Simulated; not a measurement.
# TmS2Rb, r2SCAN +U: a self-consistent calculation at fixed positions

Program: an electronic-structure code (development build), plane waves with its own PAW datasets. The cell is a slab in vacuum. It was generated, and needn't be a real material.

## Input

Lengths are in Å, energies in eV and positions fractional. Keys for the starting density, mixing and convergence are left out.

```yaml
crystal:
  lattice:
    - [3.929579, 0.0, 0.0]
    - [-0.161083, -7.758931, 0.0]
    - [0.0, 0.0, 18.82489333]
  atoms:
    - { symbol: Tm, position: [0.628905, 0.53065, 0.45591011], spin: 2.0 }
    - { symbol: S, position: [0.64513, 0.792291, 0.54847022] }
    - { symbol: S, position: [0.128138, 0.39201, 0.53379492] }
    - { symbol: Rb, position: [0.117084, 0.034755, 0.45152978] }
kpoints:
  mp_grid: { grid: [5, 3, 1], shift: [0.5, 0.5, 0.0] }
magnetization:
  spin_polarized: true
scf:
  occupations: { method: fermi_dirac }
hamiltonian:
  pseudopotentials: { kind: paw }
  xc: r2scan
  hubbard:
    projectors: atomic
    sites: [{ species: Tm, l: f, u: 6.18, j: 0.82 }]
efield:
  axis: 3
  dipole_correction: true
  amplitude: -0.064
basis:
  ecutwfc: 500
```

## Result

- Free energy: -18014.6884 eV per cell, -4503.6721 eV per atom (its zero depends on the PAW datasets)
- Energy extrapolated to zero smearing: -18014.6665 eV per cell
- Valence electrons: 44
- k-points at the start of the run: 8
- Spin: collinear
- Total spin moment of the cell: about 2.0 μB

Electrons near each atom are the smooth valence density's integral over a sphere (radii in Å: Tm 1.40, S 1.32, Rb 1.40). The spheres may overlap, only waves up to 11 Å⁻¹ are summed, and the values aren't ionic charges. The spin moments are the program's own, from other spheres that don't overlap.

| Atom | Electrons | Spin moment, μB |
|---|---|---|
| Tm 1 | 20.61 | 2.06 |
| S 2 | 5.08 | -0.36 |
| S 3 | 5.22 | -0.02 |
| Rb 4 | 7.48 | 0.00 |

Eigenvalues of the Hubbard occupation matrices (spin up; spin down):

- Tm 1 4f: 1.00 1.00 1.00 1.00 1.00 1.00 1.00; 0.01 0.01 1.00 1.00 1.00 1.00 1.00

Long-wave Fourier components of the smooth valence density, as the integral over the cell of the density times exp(-iG·r), in electrons:

| h k l | d, Å | Re | Im |
|---|---|---|---|
| 0 0 1 | 18.825 | -41.5 | -5.60 |
| 0 0 2 | 9.412 | 34.9 | 10.3 |
| 0 1 0 | 7.759 | -16.1 | 4.27 |
| 0 1 1 | 7.173 | 15.2 | -0.97 |
| 0 1 -1 | 7.173 | 15.7 | -6.97 |
| 0 0 3 | 6.275 | -25.6 | -13.6 |
| 0 1 2 | 5.987 | -13.3 | -2.50 |
| 0 1 -2 | 5.987 | -14.0 | 8.78 |
| 0 1 3 | 4.879 | 10.8 | 5.70 |
| 0 1 -3 | 4.879 | 11.1 | -9.76 |
| 0 0 4 | 4.706 | 15.4 | 15.5 |
| 0 1 4 | 4.024 | -7.94 | -8.34 |
| 0 1 -4 | 4.024 | -7.50 | 10.1 |
| 1 0 0 | 3.929 | -7.75 | 9.32 |

This state isn't known to be the ground state. An open f shell has many self-consistent states, and a run often ends in a higher one.
